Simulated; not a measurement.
# Zn2Pd2, r2SCAN: a self-consistent calculation at fixed positions

Program: an electronic-structure code (development build), plane waves with its own PAW datasets. The cell is a crystal's, with a point defect. It was generated, and needn't be a real material.

## Input

Lengths are in Å, energies in eV and positions fractional. Keys for the starting density, mixing and convergence are left out.

```yaml
crystal:
  lattice:
    - [4.135762, -0.014626, 0.002428]
    - [-0.014626, 4.040664, 0.101445]
    - [0.001982, 0.082789, 3.3302]
  atoms:
    - { symbol: Zn, position: [0.062214, 0.500709, 0.528702] }
    - { symbol: Pd, position: [0.488383, 0.971667, 0.467958] }
    - { symbol: Zn, position: [0.99133, 0.978654, 0.040871] }
    - { symbol: Pd, position: [0.510852, 0.497482, 0.062471] }
kpoints:
  mp_grid: { grid: [4, 5, 5], shift: [0.0, 0.5, 0.5] }
magnetization:
  spin_polarized: false
scf:
  occupations: { method: fermi_dirac }
  lower_state_search: "off"
hamiltonian:
  pseudopotentials: { kind: paw }
  xc: r2scan
basis:
  ecutwfc: 500
```

## Result

- Free energy: -20623.5600 eV per cell, -5155.8900 eV per atom (its zero depends on the PAW datasets)
- Energy extrapolated to zero smearing: -20623.5327 eV per cell
- Valence electrons: 60
- k-points at the start of the run: 51
- Spin: not polarised

Electrons near each atom are the smooth valence density's integral over a sphere (radii in Å: Zn 1.40, Pd 1.40). The spheres may overlap, only waves up to 11 Å⁻¹ are summed, and the values aren't ionic charges.

| Atom | Electrons |
|---|---|
| Zn 1 | 11.53 |
| Pd 2 | 17.65 |
| Zn 3 | 11.47 |
| Pd 4 | 17.62 |

Long-wave Fourier components of the smooth valence density, as its integral over the cell times exp(-iG·r), in electrons:

| h k l | d, Å | Re | Im |
|---|---|---|---|
| 1 0 0 | 4.136 | -9.61 | -3.27 |
| 0 1 0 | 4.037 | -0.31 | 3.61 |
| 0 0 1 | 3.327 | -0.85 | -8.02 |
| 1 -1 0 | 2.899 | 0.61 | 2.70 |
| 1 1 0 | 2.878 | 0.84 | 1.34 |
| 0 1 1 | 2.633 | -3.88 | -2.43 |
| 1 0 1 | 2.594 | 1.74 | 9.95 |
| 1 0 -1 | 2.591 | 0.26 | -0.57 |
| 0 1 -1 | 2.507 | -4.54 | 0.51 |
| 1 -1 -1 | 2.224 | 30.0 | -0.17 |
| 1 1 1 | 2.217 | 28.1 | -4.18 |
| 1 -1 1 | 2.149 | 27.5 | -8.82 |
| 1 1 -1 | 2.138 | 28.4 | 4.59 |
| 2 0 0 | 2.068 | 26.5 | -3.82 |

This state isn't known to be the ground state.
